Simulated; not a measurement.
# Hg6S4Cl4, r2SCAN: a self-consistent calculation at fixed positions

Program: an electronic-structure code (development build), plane waves with its own PAW datasets. The cell is strained, with displaced atoms. It was generated, and needn't be a real material.

## Input

Lengths are in Å, energies in eV and positions fractional. Keys for the starting density, mixing and convergence are left out.

```yaml
crystal:
  lattice:
    - [-4.242041, 4.447588, 4.376992]
    - [4.346627, -4.425553, 4.459543]
    - [4.309116, 4.492628, -4.354956]
  atoms:
    - { symbol: Hg, position: [0.259642, 0.56446, 0.311809] }
    - { symbol: Hg, position: [0.745485, 0.938394, 0.201583] }
    - { symbol: Hg, position: [0.320264, 0.245725, 0.559142] }
    - { symbol: Hg, position: [0.201765, 0.760675, 0.951719] }
    - { symbol: Hg, position: [0.564043, 0.313472, 0.259167] }
    - { symbol: Hg, position: [0.961865, 0.185166, 0.760495] }
    - { symbol: S, position: [0.530748, 0.529055, 0.535677] }
    - { symbol: S, position: [0.5102, 0.012271, 0.962699] }
    - { symbol: S, position: [0.959861, 0.496611, 0.999367] }
    - { symbol: S, position: [0.984545, 0.954258, 0.49742] }
    - { symbol: Cl, position: [0.027783, 0.028825, 0.031076] }
    - { symbol: Cl, position: [0.507389, 0.012505, 0.490552] }
    - { symbol: Cl, position: [0.471064, 0.495604, 0.997038] }
    - { symbol: Cl, position: [0.001636, 0.492341, 0.511215] }
kpoints:
  mp_grid: { grid: [3, 3, 3], shift: [0.5, 0.0, 0.5] }
magnetization:
  spin_polarized: false
scf:
  occupations: { method: fermi_dirac }
  lower_state_search: "off"
hamiltonian:
  pseudopotentials: { kind: paw }
  xc: r2scan
basis:
  ecutwfc: 500
```

## Result

- Free energy: -90931.1495 eV per cell, -6495.0821 eV per atom (its zero depends on the PAW datasets)
- Energy extrapolated to zero smearing: -90931.1495 eV per cell
- Valence electrons: 172
- k-points at the start of the run: 14
- Spin: not polarised

Electrons near each atom are the smooth valence density's integral over a sphere (radii in Å: Hg 1.40, S 1.32, Cl 1.28). The spheres may overlap, only waves up to 11 Å⁻¹ are summed, and the values aren't ionic charges.

| Atom | Electrons |
|---|---|
| Hg 1 | 18.57 |
| Hg 2 | 18.59 |
| Hg 3 | 18.60 |
| Hg 4 | 18.56 |
| Hg 5 | 18.68 |
| Hg 6 | 18.71 |
| S 7 | 5.50 |
| S 8 | 5.34 |
| S 9 | 5.31 |
| S 10 | 5.48 |
| Cl 11 | 6.22 |
| Cl 12 | 6.22 |
| Cl 13 | 6.21 |
| Cl 14 | 6.21 |

Long-wave Fourier components of the smooth valence density, as the integral over the cell of the density times exp(-iG·r), in electrons:

| h k l | d, Å | Re | Im |
|---|---|---|---|
| 1 0 0 | 6.298 | -2.94 | -20.6 |
| 0 1 -1 | 6.269 | -1.30 | 17.6 |
| 0 0 1 | 6.265 | -0.96 | -20.3 |
| 0 1 0 | 6.257 | 1.64 | -19.1 |
| 1 -1 0 | 6.171 | 2.35 | 17.4 |
| 1 0 -1 | 6.109 | 0.41 | -22.3 |
| 1 -1 1 | 4.470 | -18.1 | 4.41 |
| 1 1 -1 | 4.417 | -18.7 | -2.59 |
| 1 -1 -1 | 4.327 | -19.4 | 0.45 |
| 1 0 1 | 3.662 | 22.4 | 32.4 |
| 1 1 0 | 3.646 | 19.6 | 32.9 |
| 0 1 -2 | 3.620 | 14.2 | 32.5 |
| 0 2 -1 | 3.615 | -20.6 | 33.3 |
| 0 1 1 | 3.613 | 20.7 | 33.6 |

This state isn't known to be the ground state.
